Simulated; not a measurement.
# NiMn, PBE: a self-consistent calculation at fixed positions

Program: an electronic-structure code (development build), plane waves with its own PAW datasets. The cell is a known structure type with other elements put in, at an estimated volume, with no exact symmetry. It was generated, and needn't be a real material.

## Input

Lengths are in Å, energies in eV and positions fractional. Keys for the starting density, mixing and convergence are left out.

```yaml
crystal:
  lattice:
    - [2.54311615, 0.00952572, 0.05320711]
    - [-1.3879489, 2.20958712, -0.04054028]
    - [-0.04107292, -0.1660395, 4.08749937]
  atoms:
    - { symbol: Ni, position: [0.313501497, 0.647251607, 0.259237347], spin: 1.58, spin_axis: [0.48923, 0.63574, -0.59707] }
    - { symbol: Mn, position: [0.671150377, 0.336523443, 0.747779587], spin: 3.55, spin_axis: [0.49952, 0.84716, -0.18111] }
kpoints:
  mp_grid: { grid: [8, 8, 5], shift: [0.5, 0.0, 0.0] }
magnetization:
  noncollinear: true
  spin_orbit: false
scf:
  occupations: { method: cold, width: 0.1537 }
hamiltonian:
  pseudopotentials: { kind: paw }
  xc: pbe
basis:
  ecutwfc: 420
```

## Result

The moments were held by a constraint that the input above leaves out: spin_locking {"lock_directions": true}.

- Free energy: -9738.2647 eV per cell, -4869.1324 eV per atom (its zero depends on the PAW datasets)
- Energy extrapolated to zero smearing: -9738.2673 eV per cell
- Valence electrons: 33
- k-points at the start of the run: 160
- Spin: spinor wavefunctions
- Total spin moment of the cell: about (0.5, 0.8, -0.2) μB

Electrons near each atom are the smooth valence density's integral over a sphere (radii in Å: Ni 1.38, Mn 1.40). The spheres may overlap, only waves up to 11 Å⁻¹ are summed, and the values aren't ionic charges. The spin moments are the program's own, under a smooth weight round each atom that overlaps its neighbours', so an atom can show some of a neighbour's spin and they needn't add up to the total.

| Atom | Electrons | Spin moment (x, y, z), μB |
|---|---|---|
| Ni 1 | 17.96 | 0.09, 0.12, -0.09 |
| Mn 2 | 14.88 | 0.38, 0.64, -0.14 |

Long-wave Fourier components of the smooth valence density, as the integral over the cell of the density times exp(-iG·r), in electrons:

| h k l | d, Å | Re | Im |
|---|---|---|---|
| 0 0 1 | 4.087 | -1.06 | -3.15 |
| 1 -1 0 | 2.251 | -9.96 | 2.72 |
| 0 1 0 | 2.212 | -11.0 | 2.01 |
| 1 0 0 | 2.159 | -8.09 | -3.18 |
| 0 0 2 | 2.043 | -18.2 | 1.02 |
| 1 -1 1 | 1.998 | 15.7 | 1.03 |
| 0 1 -1 | 1.984 | -14.1 | -2.81 |
| 1 -1 -1 | 1.946 | -14.6 | -1.88 |
| 1 0 -1 | 1.921 | 15.8 | -0.08 |
| 0 1 1 | 1.909 | 14.4 | 1.99 |
| 1 0 1 | 1.897 | -15.0 | 0.98 |
| 1 -1 2 | 1.537 | 5.80 | -2.65 |
| 0 1 -2 | 1.537 | 8.45 | -1.29 |
| 1 0 -2 | 1.495 | 4.51 | 2.87 |
